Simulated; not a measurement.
# SiLiGa, r2SCAN: a self-consistent calculation at fixed positions

Program: an electronic-structure code (development build), plane waves with its own PAW datasets. The cell is strained, with displaced atoms. It was generated, and needn't be a real material.

## Input

Lengths are in Å, energies in eV and positions fractional. Keys for the starting density, mixing and convergence are left out.

```yaml
crystal:
  lattice:
    - [-0.003497, 3.062449, 3.056836]
    - [3.056639, -0.002163, 3.055502]
    - [3.058868, 3.063344, -0.004392]
  atoms:
    - { symbol: Si, position: [0.493362, 0.505844, 0.484724] }
    - { symbol: Li, position: [0.020907, 0.0125, 0.972164] }
    - { symbol: Ga, position: [0.255261, 0.291238, 0.24656] }
kpoints:
  mp_grid: { grid: [5, 5, 5], shift: [0.5, 0.5, 0.5] }
magnetization:
  spin_polarized: false
scf:
  occupations: { method: fermi_dirac }
  lower_state_search: "off"
hamiltonian:
  pseudopotentials: { kind: paw }
  xc: r2scan
basis:
  ecutwfc: 500
```

## Result

- Free energy: -4634.7517 eV per cell, -1544.9172 eV per atom (its zero depends on the PAW datasets)
- Energy extrapolated to zero smearing: -4634.7498 eV per cell
- Valence electrons: 20
- k-points at the start of the run: 63
- Spin: not polarised

Electrons near each atom are the smooth valence density's integral over a sphere (radii in Å: Si 1.40, Li 1.40, Ga 1.40). The spheres may overlap, only waves up to 11 Å⁻¹ are summed, and the values aren't ionic charges.

| Atom | Electrons |
|---|---|
| Si 1 | 3.11 |
| Li 2 | 2.69 |
| Ga 3 | 12.05 |

Long-wave Fourier components of the smooth valence density, as the integral over the cell of the density times exp(-iG·r), in electrons:

| h k l | d, Å | Re | Im |
|---|---|---|---|
| 0 0 1 | 3.537 | 0.58 | -9.68 |
| 1 0 0 | 3.536 | 0.06 | -10.2 |
| 0 1 0 | 3.534 | -2.12 | -9.62 |
| 1 1 1 | 3.530 | 3.02 | 9.30 |
| 1 0 1 | 3.064 | -6.27 | 0.33 |
| 0 1 1 | 3.059 | -6.02 | 2.41 |
| 1 1 0 | 3.058 | -5.91 | 2.26 |
| 0 1 -1 | 2.166 | 8.65 | -2.44 |
| 1 -1 0 | 2.165 | 8.81 | 1.58 |
| 1 0 -1 | 2.165 | 8.91 | -0.87 |
| 1 1 2 | 2.164 | 8.72 | -1.57 |
| 2 1 1 | 2.163 | 8.61 | -2.44 |
| 1 2 1 | 2.161 | 7.95 | -3.87 |
| 1 0 2 | 1.848 | 1.49 | 6.76 |

This state isn't known to be the ground state.
